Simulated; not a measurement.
# Os4As8, PBE: a self-consistent calculation at fixed positions

Program: an electronic-structure code (development build), plane waves with its own PAW datasets. The cell is a slab in vacuum. It was generated, and needn't be a real material.

## Input

Lengths are in Å, energies in eV and positions fractional. Keys for the starting density, mixing and convergence are left out.

```yaml
crystal:
  lattice:
    - [6.900947, 0.0, 0.0]
    - [0.02845, 5.307558, 0.0]
    - [0.0, 0.0, 14.705724]
  atoms:
    - { symbol: Os, position: [0.840116, 0.002607, 0.146791] }
    - { symbol: Os, position: [0.622922, 0.000716, 0.341064] }
    - { symbol: Os, position: [0.327019, 0.498446, 0.162759] }
    - { symbol: Os, position: [0.140637, 0.515883, 0.340835] }
    - { symbol: As, position: [0.325457, 0.157636, 0.032934] }
    - { symbol: As, position: [0.127914, 0.163977, 0.212606] }
    - { symbol: As, position: [0.552716, 0.823926, 0.077156] }
    - { symbol: As, position: [0.363132, 0.822585, 0.259746] }
    - { symbol: As, position: [0.068137, 0.683208, 0.075308] }
    - { symbol: As, position: [0.856548, 0.684221, 0.269873] }
    - { symbol: As, position: [0.855172, 0.324014, 0.02752] }
    - { symbol: As, position: [0.641164, 0.346363, 0.220476] }
kpoints:
  mp_grid: { grid: [3, 4, 1], shift: [0.0, 0.0, 0.0] }
magnetization:
  spin_polarized: false
scf:
  occupations: { method: fermi_dirac }
  lower_state_search: "off"
hamiltonian:
  pseudopotentials: { kind: paw }
  xc: pbe
basis:
  ecutwfc: 420
```

## Result

- Free energy: -84377.6458 eV per cell, -7031.4705 eV per atom (its zero depends on the PAW datasets)
- Energy extrapolated to zero smearing: -84377.4640 eV per cell
- Valence electrons: 184
- k-points at the start of the run: 7
- Spin: not polarised

Electrons near each atom are the smooth valence density's integral over a sphere (radii in Å: Os 1.40, As 1.40). The spheres may overlap, only waves up to 11 Å⁻¹ are summed, and the values aren't ionic charges.

| Atom | Electrons |
|---|---|
| Os 1 | 15.12 |
| Os 2 | 14.67 |
| Os 3 | 15.25 |
| Os 4 | 14.65 |
| As 5 | 13.85 |
| As 6 | 14.38 |
| As 7 | 14.09 |
| As 8 | 14.58 |
| As 9 | 14.14 |
| As 10 | 14.33 |
| As 11 | 13.89 |
| As 12 | 14.26 |

Long-wave Fourier components of the smooth valence density, as the integral over the cell of the density times exp(-iG·r), in electrons:

| h k l | d, Å | Re | Im |
|---|---|---|---|
| 0 0 1 | 14.706 | 59.1 | -129 |
| 0 0 2 | 7.353 | -33.4 | -39.6 |
| 1 0 0 | 6.901 | 1.91 | -3.16 |
| 1 0 1 | 6.247 | 1.57 | -1.68 |
| 1 0 -1 | 6.247 | 5.72 | -2.60 |
| 0 1 0 | 5.308 | 1.71 | 3.73 |
| 1 0 2 | 5.032 | 0.78 | -2.27 |
| 1 0 -2 | 5.032 | 6.14 | 2.18 |
| 0 1 1 | 4.992 | 12.4 | -8.56 |
| 0 1 -1 | 4.992 | -6.23 | -8.87 |
| 0 0 3 | 4.902 | 17.4 | -3.06 |
| 0 1 2 | 4.303 | 0.07 | -13.1 |
| 0 1 -2 | 4.303 | 7.34 | -7.20 |
| 1 1 0 | 4.218 | -16.2 | 11.5 |

This state isn't known to be the ground state.
